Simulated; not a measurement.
# CoO2H2, r2SCAN: a self-consistent calculation at fixed positions

Program: an electronic-structure code (development build), plane waves with its own PAW datasets. The cell is strained, with displaced atoms. It was generated, and needn't be a real material.

## Input

Lengths are in Å, energies in eV and positions fractional. Keys for the starting density, mixing and convergence are left out.

```yaml
crystal:
  lattice:
    - [3.196299, -0.027364, 0.128381]
    - [-1.621847, 2.787481, -0.075649]
    - [0.187494, -0.019324, 4.772453]
  atoms:
    - { symbol: Co, position: [0.045079, 0.047617, 0.999497] }
    - { symbol: O, position: [0.337118, 0.659881, 0.224837] }
    - { symbol: O, position: [0.674521, 0.363149, 0.778746] }
    - { symbol: H, position: [0.28475, 0.645178, 0.413741] }
    - { symbol: H, position: [0.682727, 0.301821, 0.570217] }
kpoints:
  mp_grid: { grid: [7, 6, 4], shift: [0.5, 0.0, 0.0] }
magnetization:
  spin_polarized: false
scf:
  occupations: { method: fermi_dirac }
  lower_state_search: "off"
hamiltonian:
  pseudopotentials: { kind: paw }
  xc: r2scan
basis:
  ecutwfc: 500
```

## Result

- Free energy: -6298.8527 eV per cell, -1259.7705 eV per atom (its zero depends on the PAW datasets)
- Energy extrapolated to zero smearing: -6298.7773 eV per cell
- Valence electrons: 31
- k-points at the start of the run: 86
- Spin: not polarised

Electrons near each atom are the smooth valence density's integral over a sphere (radii in Å: Co 1.39, O 0.95, H 0.66). The spheres may overlap, only waves up to 11 Å⁻¹ are summed, and the values aren't ionic charges.

| Atom | Electrons |
|---|---|
| Co 1 | 16.55 |
| O 2 | 5.90 |
| O 3 | 5.81 |
| H 4 | 1.24 |
| H 5 | 0.96 |

Long-wave Fourier components of the smooth valence density, as the integral over the cell of the density times exp(-iG·r), in electrons:

| h k l | d, Å | Re | Im |
|---|---|---|---|
| 0 0 1 | 4.761 | 15.3 | -0.05 |
| 1 -1 0 | 2.784 | 7.92 | 0.13 |
| 0 1 0 | 2.773 | 6.01 | -3.24 |
| 1 0 0 | 2.745 | 7.08 | -3.26 |
| 1 -1 1 | 2.484 | 18.4 | 0.38 |
| 1 0 1 | 2.447 | 3.39 | -2.78 |
| 0 1 -1 | 2.404 | 3.85 | -2.95 |
| 0 1 1 | 2.389 | 16.4 | -3.51 |
| 0 0 2 | 2.381 | 4.21 | 0.28 |
| 1 -1 -1 | 2.331 | 3.96 | -0.23 |
| 1 0 -1 | 2.314 | 16.6 | -3.18 |
| 1 -1 2 | 1.878 | 12.2 | 0.20 |
| 1 0 2 | 1.859 | 10.1 | -2.45 |
| 0 1 -2 | 1.813 | 10.3 | -2.74 |

This state isn't known to be the ground state. Spin polarisation was switched off, and a magnetic state may lie much lower.
